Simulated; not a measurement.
# Sn2Se8Cu4Ba2, PBE: a self-consistent calculation at fixed positions

Program: an electronic-structure code (development build), plane waves with its own PAW datasets. The cell is a slab in vacuum. It was generated, and needn't be a real material.

## Input

Lengths are in Å, energies in eV and positions fractional. Keys for the starting density, mixing and convergence are left out.

```yaml
crystal:
  lattice:
    - [6.430667, 0.0, 0.0]
    - [-2.526993, -5.616821, 0.0]
    - [0.0, 0.0, 25.41682988]
  atoms:
    - { symbol: Sn, position: [0.70382, 0.475099, 0.51370359] }
    - { symbol: Sn, position: [0.411251, 0.716003, 0.29922197] }
    - { symbol: Se, position: [0.232858, 0.096347, 0.5234453] }
    - { symbol: Se, position: [0.110282, 0.317285, 0.30039399] }
    - { symbol: Se, position: [0.615506, 0.810168, 0.53027604] }
    - { symbol: Se, position: [0.780625, 0.651608, 0.30559084] }
    - { symbol: Se, position: [0.86181, 0.505861, 0.60619901] }
    - { symbol: Se, position: [0.419435, 0.066987, 0.66526218] }
    - { symbol: Se, position: [0.989082, 0.474697, 0.44662637] }
    - { symbol: Se, position: [0.507542, 0.99288, 0.37595147] }
    - { symbol: Cu, position: [0.308432, 0.831322, 0.57368788] }
    - { symbol: Cu, position: [0.70732, 0.442288, 0.70077804] }
    - { symbol: Cu, position: [0.310549, 0.7945, 0.47430008] }
    - { symbol: Cu, position: [0.795003, 0.432279, 0.35602095] }
    - { symbol: Ba, position: [0.928676, 0.003273, 0.63566982] }
    - { symbol: Ba, position: [0.965635, 0.990304, 0.39766607] }
kpoints:
  mp_grid: { grid: [3, 3, 1], shift: [0.5, 0.5, 0.0] }
magnetization:
  spin_polarized: false
scf:
  occupations: { method: fermi_dirac }
hamiltonian:
  pseudopotentials: { kind: paw }
  xc: pbe
basis:
  ecutwfc: 420
efield:
  axis: 3
  dipole_correction: true
```

## Result

- Free energy: -94204.9505 eV per cell, -5887.8094 eV per atom (its zero depends on the PAW datasets)
- Energy extrapolated to zero smearing: -94204.8303 eV per cell
- Valence electrons: 252
- k-points at the start of the run: 5
- Spin: not polarised

Electrons near each atom are the smooth valence density's integral over a sphere (radii in Å: Sn 1.40, Se 1.40, Cu 1.40, Ba 1.40). The spheres may overlap, only waves up to 11 Å⁻¹ are summed, and the values aren't ionic charges.

| Atom | Electrons |
|---|---|
| Sn 1 | 12.33 |
| Sn 2 | 12.31 |
| Se 3 | 15.03 |
| Se 4 | 15.00 |
| Se 5 | 15.25 |
| Se 6 | 15.72 |
| Se 7 | 15.08 |
| Se 8 | 14.94 |
| Se 9 | 15.15 |
| Se 10 | 15.08 |
| Cu 11 | 18.60 |
| Cu 12 | 18.16 |
| Cu 13 | 18.63 |
| Cu 14 | 19.15 |
| Ba 15 | 7.37 |
| Ba 16 | 7.42 |

Long-wave Fourier components of the smooth valence density, as its integral over the cell times exp(-iG·r), in electrons:

| h k l | d, Å | Re | Im |
|---|---|---|---|
| 0 0 1 | 25.417 | -174 | -19.5 |
| 0 0 2 | 12.708 | 26.3 | 8.88 |
| 0 0 3 | 8.472 | 42.6 | 20.3 |
| 0 0 4 | 6.354 | -1.58 | -33.2 |
| 1 0 0 | 5.864 | -11.2 | 16.4 |
| 1 0 1 | 5.714 | 6.15 | -15.9 |
| 1 0 -1 | 5.714 | 8.81 | 14.0 |
| 0 1 0 | 5.617 | -16.8 | 25.1 |
| 0 1 1 | 5.484 | 8.92 | -10.8 |
| 0 1 -1 | 5.484 | -8.94 | -41.6 |
| 1 0 2 | 5.325 | -10.0 | -14.4 |
| 1 0 -2 | 5.325 | 6.81 | -41.9 |
| 1 -1 0 | 5.281 | -54.4 | -41.3 |
| 1 -1 1 | 5.170 | 82.6 | 25.7 |

This state isn't known to be the ground state.
